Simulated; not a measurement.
# CeW, r2SCANh: a self-consistent calculation at fixed positions

Program: an electronic-structure code (development build), plane waves with its own PAW datasets. The cell is a known structure type with other elements put in, at an estimated volume. It was generated, and needn't be a real material.

## Input

Lengths are in Å, energies in eV and positions fractional. Keys for the starting density, mixing and convergence are left out.

```yaml
crystal:
  lattice:
    - [3.60038465, 0.0, 0.0]
    - [0.0, 3.60038465, 0.0]
    - [0.0, 0.0, 3.60038465]
  atoms:
    - { symbol: Ce, position: [0.5, 0.5, 0.5], spin: 1.0 }
    - { symbol: W, position: [0.0, 0.0, 0.0], spin: 1.0 }
kpoints:
  mp_grid: { grid: [5, 5, 5], shift: [0, 0, 0] }
magnetization:
  spin_polarized: true
scf:
  occupations: { method: fermi_dirac, width: 0.0194 }
hamiltonian:
  pseudopotentials: { kind: paw }
  xc: r2scanh
basis:
  ecutwfc: 500
```

## Result

- Free energy: -16982.7323 eV per cell, -8491.3662 eV per atom (its zero depends on the PAW datasets)
- Energy extrapolated to zero smearing: -16982.7323 eV per cell
- Valence electrons: 26
- k-points at the start of the run: 10
- Spin: collinear
- Total spin moment of the cell: about 1.2 μB

Electrons near each atom are the smooth valence density's integral over a sphere (radii in Å: Ce 1.40, W 1.40). The spheres may overlap, only waves up to 11 Å⁻¹ are summed, and the values aren't ionic charges. The spin moments are the program's own, from other spheres that don't overlap.

| Atom | Electrons | Spin moment, μB |
|---|---|---|
| Ce 1 | 9.51 | -0.64 |
| W 2 | 12.27 | 1.58 |

Long-wave Fourier components of the smooth valence density, as its integral over the cell times exp(-iG·r), in electrons:

| h k l | d, Å | Re | Im |
|---|---|---|---|
| 0 0 1 | 3.600 | 2.83 | 0.00 |
| 0 1 0 | 3.600 | 2.83 | 0.00 |
| 1 0 0 | 3.600 | 2.83 | 0.00 |
| 0 1 1 | 2.546 | 9.13 | 0.00 |
| 0 1 -1 | 2.546 | 9.13 | 0.00 |
| 1 0 1 | 2.546 | 9.13 | 0.00 |
| 1 0 -1 | 2.546 | 9.13 | 0.00 |
| 1 1 0 | 2.546 | 9.13 | 0.00 |
| 1 -1 0 | 2.546 | 9.13 | 0.00 |
| 1 1 1 | 2.079 | 2.36 | 0.00 |
| 1 1 -1 | 2.079 | 2.36 | 0.00 |
| 1 -1 1 | 2.079 | 2.36 | 0.00 |
| 1 -1 -1 | 2.079 | 2.36 | 0.00 |
| 0 0 2 | 1.800 | 3.78 | 0.00 |

This state isn't known to be the ground state. A hybrid can settle in a wrong state on a partly filled d or f shell, so these values are doubtful.
